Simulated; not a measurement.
# GaSrGeH, r2SCAN: a self-consistent calculation at fixed positions

Program: an electronic-structure code (development build), plane waves with its own PAW datasets. The cell is a known structure type with other elements put in, then strained and with its atoms displaced. It was generated, and needn't be a real material.

## Input

Lengths are in Å, energies in eV and positions fractional. Keys for the starting density, mixing and convergence are left out.

```yaml
crystal:
  lattice:
    - [2.241483, 3.763258, 0.06458]
    - [-2.196563, 3.737323, -0.015341]
    - [0.096229, 0.034229, 5.190238]
  atoms:
    - { symbol: Ga, position: [0.677269, 0.672332, 0.569562] }
    - { symbol: Sr, position: [0.004299, 0.967557, 0.011573] }
    - { symbol: Ge, position: [0.334378, 0.323363, 0.437156] }
    - { symbol: H, position: [0.66327, 0.66849, 0.901086] }
kpoints:
  mp_grid: { grid: [5, 5, 4], shift: [0.0, 0.0, 0.5] }
magnetization:
  spin_polarized: false
scf:
  occupations: { method: fermi_dirac, width: 0.0551 }
  lower_state_search: "off"
hamiltonian:
  pseudopotentials: { kind: paw }
  xc: r2scan
basis:
  ecutwfc: 500
```

## Result

- Free energy: -11666.3088 eV per cell, -2916.5772 eV per atom (its zero depends on the PAW datasets)
- Energy extrapolated to zero smearing: -11666.3082 eV per cell
- Valence electrons: 38
- k-points at the start of the run: 50
- Spin: not polarised

Electrons near each atom are the smooth valence density's integral over a sphere (radii in Å: Ga 1.40, Sr 1.40, Ge 1.40, H 0.66). The spheres may overlap, only waves up to 11 Å⁻¹ are summed, and the values aren't ionic charges.

| Atom | Electrons |
|---|---|
| Ga 1 | 12.08 |
| Sr 2 | 7.95 |
| Ge 3 | 12.93 |
| H 4 | 0.68 |

Long-wave Fourier components of the smooth valence density, as the integral over the cell of the density times exp(-iG·r), in electrons:

| h k l | d, Å | Re | Im |
|---|---|---|---|
| 0 0 1 | 5.187 | -13.5 | 0.05 |
| 1 0 0 | 3.837 | -4.72 | 0.17 |
| 0 1 0 | 3.799 | -4.40 | 1.02 |
| 1 1 0 | 3.750 | -6.68 | 1.26 |
| 1 0 1 | 3.143 | 5.62 | 0.40 |
| 0 1 -1 | 3.102 | 19.6 | 2.94 |
| 1 1 1 | 3.058 | 20.9 | -1.26 |
| 1 0 -1 | 3.030 | 19.6 | 1.05 |
| 0 1 1 | 3.029 | 5.01 | 1.54 |
| 1 1 -1 | 3.021 | 7.27 | 0.22 |
| 0 0 2 | 2.594 | 15.5 | -0.11 |
| 1 -1 0 | 2.218 | 18.7 | -1.43 |
| 2 1 0 | 2.189 | 18.4 | -0.43 |
| 1 0 2 | 2.188 | 7.30 | -1.28 |

This state isn't known to be the ground state.
